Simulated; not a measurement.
# PtI4, a composed functional: a self-consistent calculation at fixed positions

Program: an electronic-structure code (development build), plane waves with its own PAW datasets. The cell is a known structure type with other elements put in, at an estimated volume, with no exact symmetry. It was generated, and needn't be a real material.

## Input

Lengths are in Å, energies in eV and positions fractional. Keys for the starting density, mixing and convergence are left out.

```yaml
crystal:
  lattice:
    - [5.8791328, 0.04742301, 0.32919196]
    - [0.04742301, 5.92060038, 0.11544474]
    - [0.32919196, 0.11544474, 6.02946691]
  atoms:
    - { symbol: Pt, position: [0.002053, 0.004081, 0.995682] }
    - { symbol: I, position: [0.244943, 0.237863, 0.272423] }
    - { symbol: I, position: [0.761007, 0.719209, 0.253726] }
    - { symbol: I, position: [0.2668, 0.763901, 0.724771] }
    - { symbol: I, position: [0.765117, 0.239713, 0.755725] }
kpoints:
  mp_grid: { grid: [3, 3, 3], shift: [0.0, 0.5, 0.0] }
magnetization:
  spin_polarized: false
scf:
  occupations: { method: gaussian, width: 0.0115 }
  lower_state_search: "off"
hamiltonian:
  pseudopotentials: { kind: paw }
  xc:
    exchange: { pbe: { weight: 1.0, kappa: 0.457, mu: 0.1216 } }
    correlation: { pbe: { weight: 1.0, beta: 0.0636 } }
basis:
  ecutwfc: 420
```

## Result

- Free energy: -42028.5074 eV per cell, -8405.7015 eV per atom (its zero depends on the PAW datasets)
- Energy extrapolated to zero smearing: -42028.5070 eV per cell
- Valence electrons: 86
- k-points at the start of the run: 14
- Spin: not polarised

Electrons near each atom are the smooth valence density's integral over a sphere (radii in Å: Pt 1.40, I 1.40). The spheres may overlap, only waves up to 11 Å⁻¹ are summed, and the values aren't ionic charges.

| Atom | Electrons |
|---|---|
| Pt 1 | 16.92 |
| I 2 | 14.95 |
| I 3 | 14.98 |
| I 4 | 14.98 |
| I 5 | 15.02 |

Long-wave Fourier components of the smooth valence density, as its integral over the cell times exp(-iG·r), in electrons:

| h k l | d, Å | Re | Im |
|---|---|---|---|
| 0 0 1 | 5.998 | 11.5 | 0.35 |
| 0 1 0 | 5.917 | 16.1 | -0.64 |
| 1 0 0 | 5.852 | 16.9 | -0.24 |
| 1 0 1 | 4.440 | 14.0 | 2.83 |
| 0 1 1 | 4.293 | 13.5 | 2.47 |
| 1 1 0 | 4.188 | 13.3 | -6.24 |
| 0 1 -1 | 4.136 | 13.1 | -5.04 |
| 1 -1 0 | 4.134 | 13.1 | -1.39 |
| 1 0 -1 | 3.976 | 13.3 | 4.61 |
| 1 1 1 | 3.617 | 12.9 | 46.0 |
| 1 -1 1 | 3.489 | 6.31 | -43.7 |
| 1 -1 -1 | 3.325 | 16.6 | 42.8 |
| 1 1 -1 | 3.276 | 12.2 | -42.8 |
| 0 0 2 | 2.999 | -28.5 | 1.48 |

This state isn't known to be the ground state.
